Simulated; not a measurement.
# Ba2O6LaSb, r2SCAN with spin-orbit coupling: a self-consistent calculation at fixed positions

Program: an electronic-structure code (development build), plane waves with its own PAW datasets. The cell is a known structure type with other elements put in, at an estimated volume. It was generated, and needn't be a real material.

## Input

Lengths are in Å, energies in eV and positions fractional. Keys for the starting density, mixing and convergence are left out.

```yaml
crystal:
  lattice:
    - [0.0, 4.300811, 4.300811]
    - [4.300811, 0.0, 4.300811]
    - [4.300811, 4.300811, 0.0]
  atoms:
    - { symbol: Ba, position: [0.25, 0.25, 0.25] }
    - { symbol: Ba, position: [0.75, 0.75, 0.75] }
    - { symbol: O, position: [0.765, 0.235, 0.235] }
    - { symbol: O, position: [0.235, 0.765, 0.235] }
    - { symbol: O, position: [0.235, 0.765, 0.765] }
    - { symbol: O, position: [0.765, 0.235, 0.765] }
    - { symbol: O, position: [0.235, 0.235, 0.765] }
    - { symbol: O, position: [0.765, 0.765, 0.235] }
    - { symbol: La, position: [0.5, 0.5, 0.5] }
    - { symbol: Sb, position: [0.0, 0.0, 0.0] }
kpoints:
  mp_grid: { grid: [4, 4, 4], shift: [0.0, 0.0, 0.0] }
magnetization:
  noncollinear: true
  spin_orbit: true
scf:
  occupations: { method: fermi_dirac, width: 0.1296 }
hamiltonian:
  pseudopotentials: { kind: paw_fr }
  xc: r2scan
basis:
  ecutwfc: 500
```

## Result

- Free energy: -28065.0560 eV per cell, -2806.5056 eV per atom (its zero depends on the PAW datasets)
- Energy extrapolated to zero smearing: -28065.0560 eV per cell
- Valence electrons: 82
- k-points at the start of the run: 8
- Spin: spinor wavefunctions, with every site's spin moment under 0.01 μB

Electrons near each atom are the smooth valence density's integral over a sphere (radii in Å: Ba 1.40, O 0.95, La 1.40, Sb 1.40). The spheres may overlap, only waves up to 11 Å⁻¹ are summed, and the values aren't ionic charges.

| Atom | Electrons |
|---|---|
| Ba 1 | 7.32 |
| Ba 2 | 7.32 |
| O 3 | 5.74 |
| O 4 | 5.74 |
| O 5 | 5.74 |
| O 6 | 5.74 |
| O 7 | 5.74 |
| O 8 | 5.74 |
| La 9 | 8.54 |
| Sb 10 | 13.73 |

Long-wave Fourier components of the smooth valence density, as the integral over the cell of the density times exp(-iG·r), in electrons:

| h k l | d, Å | Re | Im |
|---|---|---|---|
| 0 0 1 | 4.966 | 7.55 | 0.00 |
| 0 1 0 | 4.966 | 7.55 | 0.00 |
| 1 0 0 | 4.966 | 7.55 | 0.00 |
| 1 1 1 | 4.966 | 7.55 | 0.00 |
| 0 1 1 | 4.301 | 17.1 | 0.00 |
| 1 0 1 | 4.301 | 17.1 | 0.00 |
| 1 1 0 | 4.301 | 17.1 | 0.00 |
| 0 1 -1 | 3.041 | 11.0 | 0.00 |
| 1 0 -1 | 3.041 | 11.0 | 0.00 |
| 1 1 2 | 3.041 | 11.0 | 0.00 |
| 1 2 1 | 3.041 | 11.0 | 0.00 |
| 1 -1 0 | 3.041 | 11.0 | 0.00 |
| 2 1 1 | 3.041 | 11.0 | 0.00 |
| 0 1 2 | 2.594 | 3.87 | 0.00 |

This state isn't known to be the ground state.
